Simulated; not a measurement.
# Cu2Te2, PBE0: a self-consistent calculation at fixed positions

Program: an electronic-structure code (development build), plane waves with its own PAW datasets. The cell is strained, with displaced atoms. It was generated, and needn't be a real material.

## Input

Lengths are in Å, energies in eV and positions fractional. Keys for the starting density, mixing and convergence are left out.

```yaml
crystal:
  lattice:
    - [3.057044, 0.033669, 0.032153]
    - [0.043661, 3.939245, -0.005096]
    - [0.071152, -0.008696, 6.861825]
  atoms:
    - { symbol: Cu, position: [0.011248, 0.508501, 0.407563], spin: 1.0 }
    - { symbol: Cu, position: [0.577944, 0.036369, 0.560402], spin: 1.0 }
    - { symbol: Te, position: [0.919523, 0.92667, 0.197303] }
    - { symbol: Te, position: [0.523534, 0.509451, 0.781627] }
kpoints:
  mp_grid: { grid: [4, 3, 2], shift: [0, 0, 0] }
magnetization:
  spin_polarized: true
scf:
  occupations: { method: fermi_dirac }
hamiltonian:
  pseudopotentials: { kind: paw }
  xc: pbe0
basis:
  ecutwfc: 420
```

## Result

The hybrid ran on the mesh above. Its free energy and density were then corrected to a 6×5×3 mesh, by adding the change that a PBE run showed between the two meshes.

- Free energy: -27214.9967 eV per cell, -6803.7492 eV per atom (its zero depends on the PAW datasets)
- Valence electrons: 70
- k-points at the start of the run: 14
- Spin: collinear
- Total spin moment of the cell: about -0.1 μB

Electrons near each atom are the smooth valence density's integral over a sphere (radii in Å: Cu 1.40, Te 1.40). The spheres may overlap, only waves up to 11 Å⁻¹ are summed, and the values aren't ionic charges. The spin moments are the program's own, from other spheres that don't overlap.

| Atom | Electrons | Spin moment, μB |
|---|---|---|
| Cu 1 | 18.84 | -0.01 |
| Cu 2 | 18.74 | -0.01 |
| Te 3 | 14.22 | -0.01 |
| Te 4 | 14.14 | -0.01 |

Long-wave Fourier components of the smooth valence density, as its integral over the cell times exp(-iG·r), in electrons:

| h k l | d, Å | Re | Im |
|---|---|---|---|
| 0 0 1 | 6.861 | -24.2 | -2.71 |
| 0 1 0 | 3.938 | -1.56 | 2.94 |
| 0 0 2 | 3.430 | -0.53 | 1.16 |
| 0 1 -1 | 3.420 | -5.62 | 9.04 |
| 0 1 1 | 3.411 | 5.42 | -0.74 |
| 1 0 0 | 3.056 | 0.61 | 11.9 |
| 1 0 1 | 2.813 | 0.36 | -32.1 |
| 1 0 -1 | 2.770 | 0.84 | 24.3 |
| 0 1 -2 | 2.591 | 6.77 | 23.9 |
| 0 1 2 | 2.583 | 5.11 | -34.3 |
| 1 1 0 | 2.441 | -11.0 | 15.0 |
| 1 -1 0 | 2.389 | -10.6 | 3.19 |
| 1 1 1 | 2.310 | 26.9 | -1.05 |
| 1 0 2 | 2.306 | 5.12 | 13.0 |

This state isn't known to be the ground state.
